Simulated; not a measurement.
# Cu4Au4ErSn2Ni2, LDA: a self-consistent calculation at fixed positions

Program: an electronic-structure code (development build), plane waves with its own PAW datasets. The cell is a stack of two films. It was generated, and needn't be a real material.

## Input

Lengths are in Å, energies in eV and positions fractional. Keys for the starting density, mixing and convergence are left out.

```yaml
crystal:
  lattice:
    - [4.036392, -0.027366, -0.003426]
    - [0.028354, -4.177376, 0.026286]
    - [-0.011656, -0.086324, 13.822117]
  atoms:
    - { symbol: Cu, position: [0.448782, 0.917827, 0.180056] }
    - { symbol: Cu, position: [0.318726, 0.921201, 0.441755] }
    - { symbol: Cu, position: [0.43354, 0.293533, 0.077116] }
    - { symbol: Cu, position: [0.467074, 0.27978, 0.325858] }
    - { symbol: Au, position: [0.868215, 0.766602, 0.070082] }
    - { symbol: Au, position: [0.975816, 0.851542, 0.302945] }
    - { symbol: Au, position: [0.92009, 0.385236, 0.183919] }
    - { symbol: Au, position: [0.86664, 0.321809, 0.45434] }
    - { symbol: Er, position: [0.86984, 0.473268, 0.819182] }
    - { symbol: Sn, position: [0.449184, 0.048779, 0.913102] }
    - { symbol: Sn, position: [0.492225, 0.033233, 0.699629] }
    - { symbol: Ni, position: [0.930797, 0.96329, 0.621914] }
    - { symbol: Ni, position: [0.422042, 0.507549, 0.618071] }
kpoints:
  mp_grid: { grid: [5, 4, 2], shift: [0.5, 0.5, 0.5] }
magnetization:
  spin_polarized: false
scf:
  occupations: { method: fermi_dirac }
  lower_state_search: "off"
hamiltonian:
  pseudopotentials: { kind: paw }
  xc: lda
basis:
  ecutwfc: 420
```

## Result

- Free energy: -112844.7838 eV per cell, -8680.3680 eV per atom (its zero depends on the PAW datasets)
- Energy extrapolated to zero smearing: -112844.4388 eV per cell
- Valence electrons: 238
- k-points at the start of the run: 20
- Spin: not polarised

Electrons near each atom are the smooth valence density's integral over a sphere (radii in Å: Cu 1.40, Au 1.40, Er 1.40, Sn 1.40, Ni 1.38). The spheres may overlap, only waves up to 11 Å⁻¹ are summed, and the values aren't ionic charges.

| Atom | Electrons |
|---|---|
| Cu 1 | 18.97 |
| Cu 2 | 18.57 |
| Cu 3 | 18.88 |
| Cu 4 | 18.66 |
| Au 5 | 18.21 |
| Au 6 | 17.99 |
| Au 7 | 18.32 |
| Au 8 | 17.81 |
| Er 9 | 20.05 |
| Sn 10 | 12.40 |
| Sn 11 | 12.92 |
| Ni 12 | 17.78 |
| Ni 13 | 17.53 |

Long-wave Fourier components of the smooth valence density, as its integral over the cell times exp(-iG·r), in electrons:

| h k l | d, Å | Re | Im |
|---|---|---|---|
| 0 0 1 | 13.821 | -10.6 | -33.0 |
| 0 0 2 | 6.911 | -13.1 | -23.0 |
| 0 0 3 | 4.607 | -2.12 | -14.2 |
| 0 1 0 | 4.177 | 16.5 | -16.5 |
| 1 0 0 | 4.036 | -14.5 | 8.68 |
| 0 1 1 | 4.012 | -14.5 | -9.93 |
| 0 1 -1 | 3.984 | -7.43 | 12.3 |
| 1 0 -1 | 3.876 | 2.70 | 9.37 |
| 1 0 1 | 3.872 | -15.1 | 14.3 |
| 0 1 2 | 3.595 | 15.8 | -2.33 |
| 0 1 -2 | 3.555 | -8.63 | 0.36 |
| 1 0 -2 | 3.488 | -5.27 | -18.6 |
| 1 0 2 | 3.482 | -2.38 | -0.02 |
| 0 0 4 | 3.455 | -41.0 | -1.95 |

This state isn't known to be the ground state.
